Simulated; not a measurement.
# ZrTe4Ag2Mg2, r2SCAN: a self-consistent calculation at fixed positions

Program: an electronic-structure code (development build), plane waves with its own PAW datasets. The cell is a known structure type with other elements put in, at an estimated volume. It was generated, and needn't be a real material.

## Input

Lengths are in Å, energies in eV and positions fractional. Keys for the starting density, mixing and convergence are left out.

```yaml
crystal:
  lattice:
    - [5.973162, 0.0, 0.0]
    - [2.986581, -6.958899, 0.0]
    - [0.0, 0.0, -5.98234]
  atoms:
    - { symbol: Zr, position: [0.0, 0.0, 0.0] }
    - { symbol: Te, position: [0.13618, 0.21242, 0.24098] }
    - { symbol: Te, position: [0.86382, 0.78758, 0.24098] }
    - { symbol: Te, position: [0.3486, 0.78758, 0.75902] }
    - { symbol: Te, position: [0.6514, 0.21242, 0.75902] }
    - { symbol: Ag, position: [0.0, 0.0, 0.5] }
    - { symbol: Ag, position: [0.5, 0.0, 0.0] }
    - { symbol: Mg, position: [0.5, 0.5, 0.2603] }
    - { symbol: Mg, position: [0.0, 0.5, 0.7397] }
kpoints:
  mp_grid: { grid: [4, 3, 3], shift: [0.5, 0.5, 0.0] }
magnetization:
  spin_polarized: false
scf:
  occupations: { method: fermi_dirac }
  lower_state_search: "off"
hamiltonian:
  pseudopotentials: { kind: paw }
  xc: r2scan
basis:
  ecutwfc: 500
```

## Result

- Free energy: -51234.5229 eV per cell, -5692.7248 eV per atom (its zero depends on the PAW datasets)
- Energy extrapolated to zero smearing: -51234.4523 eV per cell
- Valence electrons: 134
- k-points at the start of the run: 12
- Spin: not polarised

Electrons near each atom are the smooth valence density's integral over a sphere (radii in Å: Zr 1.40, Te 1.40, Ag 1.40, Mg 1.40). The spheres may overlap, only waves up to 11 Å⁻¹ are summed, and the values aren't ionic charges.

| Atom | Electrons |
|---|---|
| Zr 1 | 10.65 |
| Te 2 | 14.38 |
| Te 3 | 14.38 |
| Te 4 | 14.38 |
| Te 5 | 14.38 |
| Ag 6 | 18.45 |
| Ag 7 | 18.46 |
| Mg 8 | 8.56 |
| Mg 9 | 8.56 |

Long-wave Fourier components of the smooth valence density, as its integral over the cell times exp(-iG·r), in electrons:

| h k l | d, Å | Re | Im |
|---|---|---|---|
| 0 1 0 | 6.959 | 40.5 | 0.00 |
| 0 0 1 | 5.982 | 11.8 | 0.00 |
| 1 0 0 | 5.489 | 11.5 | 0.00 |
| 1 1 0 | 5.489 | 11.4 | 0.00 |
| 0 1 1 | 4.537 | 10.2 | 0.00 |
| 0 1 -1 | 4.537 | 10.2 | 0.00 |
| 1 0 1 | 4.045 | -21.9 | -13.2 |
| 1 0 -1 | 4.045 | -21.9 | 13.2 |
| 1 1 1 | 4.045 | -21.9 | 13.2 |
| 1 1 -1 | 4.045 | -21.9 | -13.2 |
| 1 2 0 | 3.664 | 6.36 | 0.00 |
| 1 -1 0 | 3.664 | 6.36 | 0.00 |
| 0 2 0 | 3.479 | 11.8 | 0.00 |
| 1 2 1 | 3.124 | -19.8 | 49.5 |

This state isn't known to be the ground state.
